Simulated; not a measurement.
# ZrCs2Cl6, LDA: a self-consistent calculation at fixed positions

Program: an electronic-structure code (development build), plane waves with its own PAW datasets. The cell matches entry 1010196 of the Crystallography Open Database, at 0.998 times its volume per atom.

## Input

Lengths are in Å, energies in eV and positions fractional. Keys for the starting density, mixing and convergence are left out.

```yaml
crystal:
  lattice:
    - [0.0, 5.199387, 5.199387]
    - [5.199387, 0.0, 5.199387]
    - [5.199387, 5.199387, 0.0]
  atoms:
    - { symbol: Zr, position: [0.0, 0.0, 0.0] }
    - { symbol: Cs, position: [0.25, 0.25, 0.25] }
    - { symbol: Cs, position: [0.75, 0.75, 0.75] }
    - { symbol: Cl, position: [0.765, 0.235, 0.235] }
    - { symbol: Cl, position: [0.235, 0.765, 0.235] }
    - { symbol: Cl, position: [0.235, 0.765, 0.765] }
    - { symbol: Cl, position: [0.765, 0.235, 0.765] }
    - { symbol: Cl, position: [0.235, 0.235, 0.765] }
    - { symbol: Cl, position: [0.765, 0.765, 0.235] }
kpoints:
  mp_grid: { grid: [3, 3, 3], shift: [0.0, 0.0, 0.0] }
magnetization:
  spin_polarized: false
scf:
  occupations: { method: gaussian, width: 0.014 }
  lower_state_search: "off"
hamiltonian:
  pseudopotentials: { kind: paw }
  xc: lda
basis:
  ecutwfc: 420
```

## Result

- Free energy: -21369.7364 eV per cell, -2374.4152 eV per atom (its zero depends on the PAW datasets)
- Energy extrapolated to zero smearing: -21369.7364 eV per cell
- Valence electrons: 72
- k-points at the start of the run: 4
- Spin: not polarised

Electrons near each atom are the smooth valence density's integral over a sphere (radii in Å: Zr 1.40, Cs 1.40, Cl 1.28). The spheres may overlap, only waves up to 11 Å⁻¹ are summed, and the values aren't ionic charges.

| Atom | Electrons |
|---|---|
| Zr 1 | 10.10 |
| Cs 2 | 6.66 |
| Cs 3 | 6.66 |
| Cl 4 | 6.21 |
| Cl 5 | 6.21 |
| Cl 6 | 6.21 |
| Cl 7 | 6.21 |
| Cl 8 | 6.21 |
| Cl 9 | 6.21 |

Long-wave Fourier components of the smooth valence density, as its integral over the cell times exp(-iG·r), in electrons:

| h k l | d, Å | Re | Im |
|---|---|---|---|
| 0 0 1 | 6.004 | 12.9 | 0.00 |
| 0 1 0 | 6.004 | 12.9 | 0.00 |
| 1 0 0 | 6.004 | 12.9 | 0.00 |
| 1 1 1 | 6.004 | 12.9 | 0.00 |
| 0 1 1 | 5.199 | 8.49 | 0.00 |
| 1 0 1 | 5.199 | 8.49 | 0.00 |
| 1 1 0 | 5.199 | 8.49 | 0.00 |
| 0 1 -1 | 3.676 | 6.89 | 0.00 |
| 1 0 -1 | 3.676 | 6.89 | 0.00 |
| 1 1 2 | 3.676 | 6.89 | 0.00 |
| 1 2 1 | 3.676 | 6.89 | 0.00 |
| 1 -1 0 | 3.676 | 6.89 | 0.00 |
| 2 1 1 | 3.676 | 6.89 | 0.00 |
| 0 1 2 | 3.135 | 5.37 | 0.00 |

This state isn't known to be the ground state.
